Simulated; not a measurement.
# Ge2Zn2P4, r2SCANh: a self-consistent calculation at fixed positions

Program: an electronic-structure code (development build), plane waves with its own PAW datasets. The cell matches entry 2310649 of the Crystallography Open Database, at 1.039 times its volume per atom.

## Input

Lengths are in Å, energies in eV and positions fractional. Keys for the starting density, mixing and convergence are left out.

```yaml
crystal:
  lattice:
    - [0.0, 5.530262, 0.0]
    - [5.530262, 0.0, 0.0]
    - [2.765131, 2.765131, -5.449232]
  atoms:
    - { symbol: Ge, position: [0.5, 0.5, 0.0] }
    - { symbol: Ge, position: [0.25, 0.75, 0.5] }
    - { symbol: Zn, position: [0.0, 0.0, 0.0] }
    - { symbol: Zn, position: [0.75, 0.25, 0.5] }
    - { symbol: P, position: [0.375, 0.389, 0.75] }
    - { symbol: P, position: [0.611, 0.125, 0.25] }
    - { symbol: P, position: [0.875, 0.861, 0.75] }
    - { symbol: P, position: [0.139, 0.625, 0.25] }
kpoints:
  mp_grid: { grid: [2, 2, 2], shift: [0, 0, 0] }
magnetization:
  spin_polarized: false
scf:
  occupations: { method: fermi_dirac }
hamiltonian:
  pseudopotentials: { kind: paw }
  xc: r2scanh
basis:
  ecutwfc: 500
```

## Result

The hybrid ran on the mesh above. Its free energy and density were then corrected to a 4×4×4 mesh, by adding the change that an r2SCAN run showed between the two meshes.

- Free energy: -18293.7127 eV per cell, -2286.7141 eV per atom (its zero depends on the PAW datasets)
- Valence electrons: 72
- k-points at the start of the run: 4
- Spin: not polarised

Electrons near each atom are the smooth valence density's integral over a sphere (radii in Å: Ge 1.40, Zn 1.40, P 1.39). The spheres may overlap, only waves up to 11 Å⁻¹ are summed, and the values aren't ionic charges.

| Atom | Electrons |
|---|---|
| Ge 1 | 13.19 |
| Ge 2 | 13.19 |
| Zn 3 | 11.38 |
| Zn 4 | 11.38 |
| P 5 | 4.62 |
| P 6 | 4.62 |
| P 7 | 4.62 |
| P 8 | 4.62 |

Long-wave Fourier components of the smooth valence density, as its integral over the cell times exp(-iG·r), in electrons:

| h k l | d, Å | Re | Im |
|---|---|---|---|
| 0 1 0 | 4.932 | -1.94 | 1.94 |
| 0 1 1 | 4.932 | -1.94 | -1.94 |
| 1 0 0 | 4.932 | -1.94 | -1.94 |
| 1 0 1 | 4.932 | -1.94 | 1.94 |
| 1 1 0 | 3.177 | 37.3 | 8.09 |
| 1 1 2 | 3.177 | 37.3 | -8.09 |
| 1 -1 1 | 3.177 | 37.3 | 8.09 |
| 1 -1 -1 | 3.177 | 37.3 | -8.09 |
| 0 1 2 | 3.036 | -0.89 | 0.89 |
| 0 1 -1 | 3.036 | -0.89 | -0.89 |
| 1 0 2 | 3.036 | -0.89 | -0.89 |
| 1 0 -1 | 3.036 | -0.89 | 0.89 |
| 0 2 1 | 2.765 | 28.7 | 0.00 |
| 2 0 1 | 2.765 | 28.7 | 0.00 |

This state isn't known to be the ground state.
